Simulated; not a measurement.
# Lu4Rh4, r2SCAN: a self-consistent calculation at fixed positions

Program: an electronic-structure code (development build), plane waves with its own PAW datasets. The cell is strained, with displaced atoms. It was generated, and needn't be a real material.

## Input

Lengths are in Å, energies in eV and positions fractional. Keys for the starting density, mixing and convergence are left out.

```yaml
crystal:
  lattice:
    - [3.313755, -0.031095, -3.371328]
    - [0.049176, 6.593694, 0.111366]
    - [3.124407, 0.080271, 3.18198]
  atoms:
    - { symbol: Lu, position: [0.99396, 0.997512, 0.015392] }
    - { symbol: Lu, position: [0.994888, 0.485812, 0.012654] }
    - { symbol: Lu, position: [0.48686, 0.995087, 0.488377] }
    - { symbol: Lu, position: [0.516451, 0.484434, 0.514305] }
    - { symbol: Rh, position: [0.989404, 0.243522, 0.496683] }
    - { symbol: Rh, position: [0.987354, 0.741847, 0.490756] }
    - { symbol: Rh, position: [0.505911, 0.248306, 0.012588] }
    - { symbol: Rh, position: [0.509704, 0.753996, 0.998009] }
kpoints:
  mp_grid: { grid: [4, 3, 4], shift: [0.0, 0.5, 0.5] }
magnetization:
  spin_polarized: false
scf:
  occupations: { method: fermi_dirac }
  lower_state_search: "off"
hamiltonian:
  pseudopotentials: { kind: paw }
  xc: r2scan
basis:
  ecutwfc: 500
```

## Result

- Free energy: -84643.5730 eV per cell, -10580.4466 eV per atom (its zero depends on the PAW datasets)
- Energy extrapolated to zero smearing: -84643.5423 eV per cell
- Valence electrons: 168
- k-points at the start of the run: 24
- Spin: not polarised

Electrons near each atom are the smooth valence density's integral over a sphere (radii in Å: Lu 1.40, Rh 1.40). The spheres may overlap, only waves up to 11 Å⁻¹ are summed, and the values aren't ionic charges.

| Atom | Electrons |
|---|---|
| Lu 1 | 23.19 |
| Lu 2 | 23.18 |
| Lu 3 | 23.18 |
| Lu 4 | 23.17 |
| Rh 5 | 16.50 |
| Rh 6 | 16.43 |
| Rh 7 | 16.50 |
| Rh 8 | 16.41 |

Long-wave Fourier components of the smooth valence density, as the integral over the cell of the density times exp(-iG·r), in electrons:

| h k l | d, Å | Re | Im |
|---|---|---|---|
| 0 1 0 | 6.590 | 0.58 | -3.18 |
| 1 0 0 | 4.726 | 0.12 | 5.36 |
| 0 0 1 | 4.457 | -0.04 | -5.30 |
| 1 -1 0 | 3.864 | -0.47 | -3.35 |
| 1 1 0 | 3.818 | -0.82 | -3.61 |
| 0 1 1 | 3.753 | -0.06 | -3.51 |
| 0 1 -1 | 3.633 | 1.08 | 3.32 |
| 0 2 0 | 3.295 | 25.6 | 6.66 |
| 1 0 -1 | 3.271 | 25.9 | 3.98 |
| 1 0 1 | 3.215 | 25.7 | -3.26 |
| 1 -1 -1 | 2.971 | 1.22 | 3.16 |
| 1 1 1 | 2.908 | 0.75 | 3.39 |
| 1 1 -1 | 2.890 | -1.53 | -1.54 |
| 1 -1 1 | 2.871 | -0.80 | 7.97 |

This state isn't known to be the ground state.
